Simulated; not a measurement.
# Ca2H2Br2, PBE: a self-consistent calculation at fixed positions

Program: an electronic-structure code (development build), plane waves with its own PAW datasets. The cell is strained, with displaced atoms. It was generated, and needn't be a real material.

## Input

Lengths are in Å, energies in eV and positions fractional. Keys for the starting density, mixing and convergence are left out.

```yaml
crystal:
  lattice:
    - [3.854072, 0.069777, -0.088133]
    - [0.069777, 3.851197, -0.059702]
    - [-0.18072, -0.122422, 7.952223]
  atoms:
    - { symbol: Ca, position: [0.000187, 0.47063, 0.135439] }
    - { symbol: Ca, position: [0.504021, 0.002929, 0.863594] }
    - { symbol: H, position: [0.989529, 0.019374, 0.99952] }
    - { symbol: H, position: [0.492347, 0.498641, 0.988896] }
    - { symbol: Br, position: [0.013809, 0.491244, 0.671098] }
    - { symbol: Br, position: [0.513395, 0.968889, 0.321784] }
kpoints:
  mp_grid: { grid: [5, 5, 3], shift: [0.0, 0.5, 0.0] }
magnetization:
  spin_polarized: false
scf:
  occupations: { method: cold, width: 0.0113 }
  lower_state_search: "off"
hamiltonian:
  pseudopotentials: { kind: paw }
  xc: pbe
basis:
  ecutwfc: 420
```

## Result

- Free energy: -9239.4355 eV per cell, -1539.9059 eV per atom (its zero depends on the PAW datasets)
- Energy extrapolated to zero smearing: -9239.4355 eV per cell
- Valence electrons: 36
- k-points at the start of the run: 38
- Spin: not polarised

Electrons near each atom are the smooth valence density's integral over a sphere (radii in Å: Ca 1.40, H 0.66, Br 1.40). The spheres may overlap, only waves up to 11 Å⁻¹ are summed, and the values aren't ionic charges.

| Atom | Electrons |
|---|---|
| Ca 1 | 8.48 |
| Ca 2 | 8.49 |
| H 3 | 0.71 |
| H 4 | 0.70 |
| Br 5 | 6.09 |
| Br 6 | 6.09 |

Long-wave Fourier components of the smooth valence density, as its integral over the cell times exp(-iG·r), in electrons:

| h k l | d, Å | Re | Im |
|---|---|---|---|
| 0 0 1 | 7.943 | 8.00 | -0.01 |
| 0 0 2 | 3.972 | -4.99 | -0.11 |
| 1 0 0 | 3.849 | 0.00 | 0.16 |
| 0 1 0 | 3.848 | 0.03 | -0.89 |
| 1 0 -1 | 3.526 | -0.58 | 3.05 |
| 0 1 -1 | 3.504 | 0.16 | -3.95 |
| 0 1 1 | 3.424 | 0.26 | 1.67 |
| 1 0 1 | 3.405 | 0.32 | -2.86 |
| 1 0 -2 | 2.828 | 0.74 | 14.8 |
| 0 1 -2 | 2.805 | 1.13 | -14.6 |
| 1 1 0 | 2.771 | -13.6 | -0.92 |
| 0 1 2 | 2.724 | -1.51 | 13.6 |
| 1 0 2 | 2.704 | -0.21 | -14.0 |
| 1 -1 0 | 2.675 | -12.9 | 2.06 |

This state isn't known to be the ground state.
